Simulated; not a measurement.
# SmLi5Ge4, PBE: a self-consistent calculation at fixed positions

Program: an electronic-structure code (development build), plane waves with its own PAW datasets. The cell is a known structure type with other elements put in, at an estimated volume. It was generated, and needn't be a real material.

## Input

Lengths are in Å, energies in eV and positions fractional. Keys for the starting density, mixing and convergence are left out.

```yaml
crystal:
  lattice:
    - [4.51840403, 0.0, 0.0]
    - [-2.25920202, 3.91305301, 0.0]
    - [-2.25920202, 1.304351, 10.14322324]
  atoms:
    - { symbol: Sm, position: [0.499, 0.501, 0.497] }
    - { symbol: Li, position: [0.591, 0.409, 0.773] }
    - { symbol: Li, position: [0.939, 0.061, 0.817] }
    - { symbol: Ge, position: [0.7673, 0.2327, 0.3019] }
    - { symbol: Ge, position: [0.6785, 0.3215, 0.0355] }
    - { symbol: Li, position: [0.855, 0.145, 0.565] }
    - { symbol: Ge, position: [0.2213, 0.7787, 0.6639] }
    - { symbol: Li, position: [0.06, 0.94, 0.18] }
    - { symbol: Ge, position: [0.3137, 0.6863, 0.9411] }
    - { symbol: Li, position: [0.138, 0.862, 0.414] }
kpoints:
  mp_grid: { grid: [5, 5, 2], shift: [0.0, 0.0, 0.0] }
magnetization:
  spin_polarized: true
scf:
  occupations: { method: fermi_dirac }
hamiltonian:
  pseudopotentials: { kind: paw }
  xc: pbe
basis:
  ecutwfc: 420
```

## Result

- Free energy: -26449.7240 eV per cell, -2644.9724 eV per atom (its zero depends on the PAW datasets)
- Energy extrapolated to zero smearing: -26449.5688 eV per cell
- Valence electrons: 87
- k-points at the start of the run: 18
- Spin: collinear
- Total spin moment of the cell: about 6.0 μB

Electrons near each atom are the smooth valence density's integral over a sphere (radii in Å: Sm 1.40, Li 1.40, Ge 1.40). The spheres may overlap, only waves up to 11 Å⁻¹ are summed, and the values aren't ionic charges. The spin moments are the program's own, from other spheres that don't overlap.

| Atom | Electrons | Spin moment, μB |
|---|---|---|
| Sm 1 | 13.94 | 5.57 |
| Li 2 | 2.82 | 0.02 |
| Li 3 | 2.60 | 0.00 |
| Ge 4 | 12.81 | -0.03 |
| Ge 5 | 12.73 | 0.01 |
| Li 6 | 3.02 | 0.04 |
| Ge 7 | 12.96 | -0.03 |
| Li 8 | 2.54 | -0.01 |
| Ge 9 | 12.72 | 0.02 |
| Li 10 | 3.03 | 0.03 |

Long-wave Fourier components of the smooth valence density, as its integral over the cell times exp(-iG·r), in electrons:

| h k l | d, Å | Re | Im |
|---|---|---|---|
| 0 0 1 | 10.143 | -2.87 | 2.84 |
| 0 0 2 | 5.072 | 14.2 | 1.05 |
| 0 1 0 | 3.881 | -11.8 | -1.00 |
| 1 -1 -1 | 3.881 | -11.8 | -1.00 |
| 1 0 0 | 3.881 | -11.8 | 1.00 |
| 0 1 1 | 3.790 | -21.6 | -4.00 |
| 1 -1 0 | 3.790 | -21.6 | -4.00 |
| 1 0 -1 | 3.790 | -21.6 | 4.00 |
| 0 1 -1 | 3.480 | 19.8 | -0.68 |
| 1 -1 -2 | 3.480 | 19.8 | -0.68 |
| 1 0 1 | 3.480 | 19.8 | 0.68 |
| 0 0 3 | 3.381 | 16.9 | 6.72 |
| 0 1 2 | 3.291 | -13.7 | 0.41 |
| 1 -1 1 | 3.291 | -13.7 | 0.41 |

This state isn't known to be the ground state. An open f shell has many self-consistent states, and a run often ends in a higher one.
